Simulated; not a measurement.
# Sr2MnO3, a composed functional: a self-consistent calculation at fixed positions

Program: an electronic-structure code (development build), plane waves with its own PAW datasets. The cell is a known structure type with other elements put in, at an estimated volume. It was generated, and needn't be a real material.

## Input

Lengths are in Å, energies in eV and positions fractional. Keys for the starting density, mixing and convergence are left out.

```yaml
crystal:
  lattice:
    - [0.0, 0.0, 3.501742]
    - [0.0, -3.930793, 0.0]
    - [6.374477, 1.965397, -1.750871]
  atoms:
    - { symbol: Sr, position: [0.3524, 0.8524, 0.7048], spin: 0.0 }
    - { symbol: Sr, position: [0.6476, 0.1476, 0.2952], spin: 0.0 }
    - { symbol: Mn, position: [0.0, 0.5, 0.0], spin: 4.5 }
    - { symbol: O, position: [0.154, 0.654, 0.308], spin: 0.0 }
    - { symbol: O, position: [0.846, 0.346, 0.692], spin: 0.0 }
    - { symbol: O, position: [0.0, 0.0, 0.0], spin: 0.0 }
kpoints:
  mp_grid: { grid: [5, 5, 3], shift: [0, 0, 0] }
magnetization:
  spin_polarized: true
scf:
  occupations: { method: gaussian, width: 0.0266 }
hamiltonian:
  pseudopotentials: { kind: paw }
  xc:
    exchange: pbe
    correlation: pbe
    exx: { coeff: 0.426, omega: 0.321 }
basis:
  ecutwfc: 420
```

## Result

- Free energy: -12703.0297 eV per cell, -2117.1716 eV per atom (its zero depends on the PAW datasets)
- Energy extrapolated to zero smearing: -12703.0295 eV per cell
- Valence electrons: 53
- k-points at the start of the run: 38
- Spin: collinear
- Total spin moment of the cell: about 3.5 μB

Electrons near each atom are the smooth valence density's integral over a sphere (radii in Å: Sr 1.40, Mn 1.40, O 0.95). The spheres may overlap, only waves up to 11 Å⁻¹ are summed, and the values aren't ionic charges. The spin moments are the program's own, from other spheres that don't overlap.

| Atom | Electrons | Spin moment, μB |
|---|---|---|
| Sr 1 | 8.11 | -0.01 |
| Sr 2 | 8.11 | -0.01 |
| Mn 3 | 14.85 | 3.36 |
| O 4 | 5.73 | -0.02 |
| O 5 | 5.73 | -0.02 |
| O 6 | 5.79 | -0.03 |

Long-wave Fourier components of the smooth valence density, as its integral over the cell times exp(-iG·r), in electrons:

| h k l | d, Å | Re | Im |
|---|---|---|---|
| 0 0 1 | 6.375 | 10.7 | 0.00 |
| 0 1 0 | 3.756 | -5.25 | 0.00 |
| 0 1 -1 | 3.756 | -5.25 | 0.00 |
| 1 0 0 | 3.377 | 15.0 | 0.00 |
| 1 0 -1 | 3.377 | 15.0 | 0.00 |
| 0 0 2 | 3.187 | -0.24 | 0.00 |
| 0 1 1 | 2.886 | -5.20 | 0.00 |
| 0 1 -2 | 2.886 | -5.20 | 0.00 |
| 1 0 1 | 2.703 | 13.1 | 0.00 |
| 1 0 -2 | 2.703 | 13.1 | 0.00 |
| 1 1 -1 | 2.615 | -21.3 | 0.00 |
| 1 -1 0 | 2.615 | -21.3 | 0.00 |
| 1 1 0 | 2.419 | -0.25 | 0.00 |
| 1 1 -2 | 2.419 | -0.25 | 0.00 |

This state isn't known to be the ground state.
